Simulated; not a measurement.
# TeMgC2O6, a composed functional: a self-consistent calculation at fixed positions

Program: an electronic-structure code (development build), plane waves with its own PAW datasets. The cell is a known structure type with other elements put in, at an estimated volume. It was generated, and needn't be a real material.

## Input

Lengths are in Å, energies in eV and positions fractional. Keys for the starting density, mixing and convergence are left out.

```yaml
crystal:
  lattice:
    - [2.464696, 4.268975, 0.0]
    - [-2.464696, 4.268975, 0.0]
    - [0.0, -2.845983, 5.379992]
  atoms:
    - { symbol: Te, position: [0.0, 0.0, 0.0] }
    - { symbol: Mg, position: [0.5, 0.5, 0.5] }
    - { symbol: C, position: [0.2435, 0.2435, 0.7305] }
    - { symbol: C, position: [0.7565, 0.7565, 0.2695] }
    - { symbol: O, position: [0.7618, 0.7662, 0.8367] }
    - { symbol: O, position: [0.3087, 0.7618, 0.8367] }
    - { symbol: O, position: [0.7662, 0.3087, 0.8367] }
    - { symbol: O, position: [0.2382, 0.2338, 0.1633] }
    - { symbol: O, position: [0.6913, 0.2382, 0.1633] }
    - { symbol: O, position: [0.2338, 0.6913, 0.1633] }
kpoints:
  mp_grid: { grid: [4, 4, 4], shift: [0.0, 0.0, 0.5] }
magnetization:
  spin_polarized: false
scf:
  occupations: { method: cold, width: 0.0438 }
  lower_state_search: "off"
hamiltonian:
  pseudopotentials: { kind: paw }
  xc: { exchange: { rpbe: 0.45, rpw86: 0.55 }, correlation: lyp }
basis:
  ecutwfc: 420
```

## Result

- Free energy: -12851.6851 eV per cell, -1285.1685 eV per atom (its zero depends on the PAW datasets)
- Energy extrapolated to zero smearing: -12851.6841 eV per cell
- Valence electrons: 70
- k-points at the start of the run: 12
- Spin: not polarised

Electrons near each atom are the smooth valence density's integral over a sphere (radii in Å: Te 1.40, Mg 1.40, C 1.06, O 0.95). The spheres may overlap, only waves up to 11 Å⁻¹ are summed, and the values aren't ionic charges.

| Atom | Electrons |
|---|---|
| Te 1 | 17.16 |
| Mg 2 | 8.96 |
| C 3 | 2.82 |
| C 4 | 2.82 |
| O 5 | 5.74 |
| O 6 | 5.74 |
| O 7 | 5.74 |
| O 8 | 5.74 |
| O 9 | 5.74 |
| O 10 | 5.74 |

Long-wave Fourier components of the smooth valence density, as its integral over the cell times exp(-iG·r), in electrons:

| h k l | d, Å | Re | Im |
|---|---|---|---|
| 0 0 1 | 5.380 | 20.7 | 0.00 |
| 1 0 0 | 4.127 | 1.75 | 0.00 |
| 1 1 -1 | 4.127 | 1.75 | 0.00 |
| 0 1 0 | 4.127 | 1.75 | 0.00 |
| 1 0 -1 | 3.773 | 21.5 | 0.00 |
| 1 1 0 | 3.773 | 21.5 | 0.00 |
| 0 1 -1 | 3.773 | 21.5 | 0.00 |
| 1 0 1 | 2.932 | 11.0 | 0.00 |
| 1 1 -2 | 2.932 | 11.0 | 0.00 |
| 0 1 1 | 2.932 | 11.0 | 0.00 |
| 0 1 -2 | 2.575 | 10.3 | 0.00 |
| 1 0 -2 | 2.575 | 10.3 | 0.00 |
| 1 1 1 | 2.575 | 10.3 | 0.00 |
| 2 1 -1 | 2.465 | 10.1 | 0.00 |

This state isn't known to be the ground state.
